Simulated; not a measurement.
# K2GeClF5, HSE06: a self-consistent calculation at fixed positions

Program: an electronic-structure code (development build), plane waves with its own PAW datasets. The cell is a crystal's, with a point defect. It was generated, and needn't be a real material.

## Input

Lengths are in Å, energies in eV and positions fractional. Keys for the starting density, mixing and convergence are left out.

```yaml
crystal:
  lattice:
    - [3.004523, 5.096057, 0.102243]
    - [-3.023546, 5.10704, -0.015416]
    - [0.097352, 0.041477, 4.724467]
  atoms:
    - { symbol: K, position: [0.336594, 0.335553, 0.708684] }
    - { symbol: K, position: [0.664123, 0.672864, 0.314534] }
    - { symbol: Ge, position: [0.022976, 0.000234, 0.993931] }
    - { symbol: Cl, position: [0.158239, 0.695121, 0.206666] }
    - { symbol: F, position: [0.133492, 0.160322, 0.216756] }
    - { symbol: F, position: [0.726121, 0.137436, 0.235609] }
    - { symbol: F, position: [0.846109, 0.291123, 0.794145] }
    - { symbol: F, position: [0.313546, 0.838387, 0.775653] }
    - { symbol: F, position: [0.860411, 0.841353, 0.784299] }
kpoints:
  mp_grid: { grid: [2, 2, 3], shift: [0, 0, 0] }
magnetization:
  spin_polarized: false
scf:
  occupations: { method: fermi_dirac }
hamiltonian:
  pseudopotentials: { kind: paw }
  xc: hse06
total_charge: 2
basis:
  ecutwfc: 420
```

## Result

The hybrid ran on the mesh above. Its free energy and density were then corrected to a 4×4×4 mesh, by adding the change that a PBE run showed between the two meshes.

- Free energy: -12502.1069 eV per cell, -1389.1230 eV per atom (its zero depends on the PAW datasets)
- Valence electrons: 72
- k-points at the start of the run: 8
- Spin: not polarised

Electrons near each atom are the smooth valence density's integral over a sphere (radii in Å: K 1.40, Ge 1.40, Cl 1.28, F 0.96). The spheres may overlap, only waves up to 11 Å⁻¹ are summed, and the values aren't ionic charges.

| Atom | Electrons |
|---|---|
| K 1 | 7.78 |
| K 2 | 7.79 |
| Ge 3 | 15.13 |
| Cl 4 | 6.18 |
| F 5 | 6.71 |
| F 6 | 6.59 |
| F 7 | 6.63 |
| F 8 | 6.67 |
| F 9 | 6.58 |

Long-wave Fourier components of the smooth valence density, as its integral over the cell times exp(-iG·r), in electrons:

| h k l | d, Å | Re | Im |
|---|---|---|---|
| 0 1 0 | 5.197 | 16.0 | -0.54 |
| 1 0 0 | 5.178 | 15.8 | -0.13 |
| 1 1 0 | 5.101 | 16.2 | -2.74 |
| 0 0 1 | 4.721 | 14.3 | 1.89 |
| 1 0 1 | 3.567 | 18.7 | -2.40 |
| 0 1 -1 | 3.540 | 13.8 | 0.17 |
| 1 1 1 | 3.495 | 9.87 | -0.29 |
| 0 1 1 | 3.450 | 12.8 | -1.66 |
| 1 1 -1 | 3.435 | 17.5 | -2.72 |
| 1 0 -1 | 3.416 | 10.7 | -1.74 |
| 1 -1 0 | 3.012 | 11.9 | 2.16 |
| 1 2 0 | 2.967 | 11.7 | -2.98 |
| 2 1 0 | 2.956 | 7.87 | -1.31 |
| 0 2 0 | 2.599 | -9.49 | 0.66 |

This state isn't known to be the ground state.
